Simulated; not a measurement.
# Fe2F6, r2SCAN: a self-consistent calculation at fixed positions

Program: an electronic-structure code (development build), plane waves with its own PAW datasets. The cell is a known structure type with other elements put in, at an estimated volume. It was generated, and needn't be a real material.

## Input

Lengths are in Å, energies in eV and positions fractional. Keys for the starting density, mixing and convergence are left out.

```yaml
crystal:
  lattice:
    - [3.95787536, 0.0, 0.0]
    - [0.0, 3.95787536, 0.0]
    - [0.0, 0.0, 7.91575071]
  atoms:
    - { symbol: Fe, position: [0.0, 0.0, 0.0], spin: 4.0 }
    - { symbol: Fe, position: [0.0, 0.0, 0.5], spin: -4.0 }
    - { symbol: F, position: [0.5, 0.0, 0.0] }
    - { symbol: F, position: [0.5, 0.0, 0.5] }
    - { symbol: F, position: [0.0, 0.5, 0.0] }
    - { symbol: F, position: [0.0, 0.5, 0.5] }
    - { symbol: F, position: [0.0, 0.0, 0.25] }
    - { symbol: F, position: [0.0, 0.0, 0.75] }
kpoints:
  mp_grid: { grid: [5, 5, 3], shift: [0.0, 0.0, 0.5] }
magnetization:
  spin_polarized: true
scf:
  occupations: { method: fermi_dirac }
hamiltonian:
  pseudopotentials: { kind: paw }
  xc: r2scan
basis:
  ecutwfc: 500
```

## Result

- Free energy: -13833.3025 eV per cell, -1729.1628 eV per atom (its zero depends on the PAW datasets)
- Energy extrapolated to zero smearing: -13833.3025 eV per cell
- Valence electrons: 74
- k-points at the start of the run: 12
- Spin: collinear
- Total spin moment of the cell: about 0.0 μB

Electrons near each atom are the smooth valence density's integral over a sphere (radii in Å: Fe 1.40, F 0.96). The spheres may overlap, only waves up to 11 Å⁻¹ are summed, and the values aren't ionic charges. The spin moments are the program's own, from other spheres that don't overlap.

| Atom | Electrons | Spin moment, μB |
|---|---|---|
| Fe 1 | 15.46 | 4.09 |
| Fe 2 | 15.46 | -4.09 |
| F 3 | 6.74 | 0.18 |
| F 4 | 6.74 | -0.18 |
| F 5 | 6.74 | 0.18 |
| F 6 | 6.74 | -0.18 |
| F 7 | 6.74 | 0.00 |
| F 8 | 6.74 | 0.00 |

Long-wave Fourier components of the smooth valence density, as its integral over the cell times exp(-iG·r), in electrons:

| h k l | d, Å | Re | Im |
|---|---|---|---|
| 0 1 0 | 3.958 | 37.1 | 0.00 |
| 1 0 0 | 3.958 | 37.1 | 0.00 |
| 0 0 2 | 3.958 | 37.1 | 0.00 |
| 1 1 0 | 2.799 | 10.6 | 0.00 |
| 1 -1 0 | 2.799 | 10.6 | 0.00 |
| 0 1 2 | 2.799 | 10.6 | 0.00 |
| 0 1 -2 | 2.799 | 10.6 | 0.00 |
| 1 0 2 | 2.799 | 10.6 | 0.00 |
| 1 0 -2 | 2.799 | 10.6 | 0.00 |
| 1 1 2 | 2.285 | -8.66 | 0.00 |
| 1 1 -2 | 2.285 | -8.66 | 0.00 |
| 1 -1 2 | 2.285 | -8.66 | 0.00 |
| 1 -1 -2 | 2.285 | -8.66 | 0.00 |
| 0 2 0 | 1.979 | 40.3 | 0.00 |

This state isn't known to be the ground state.
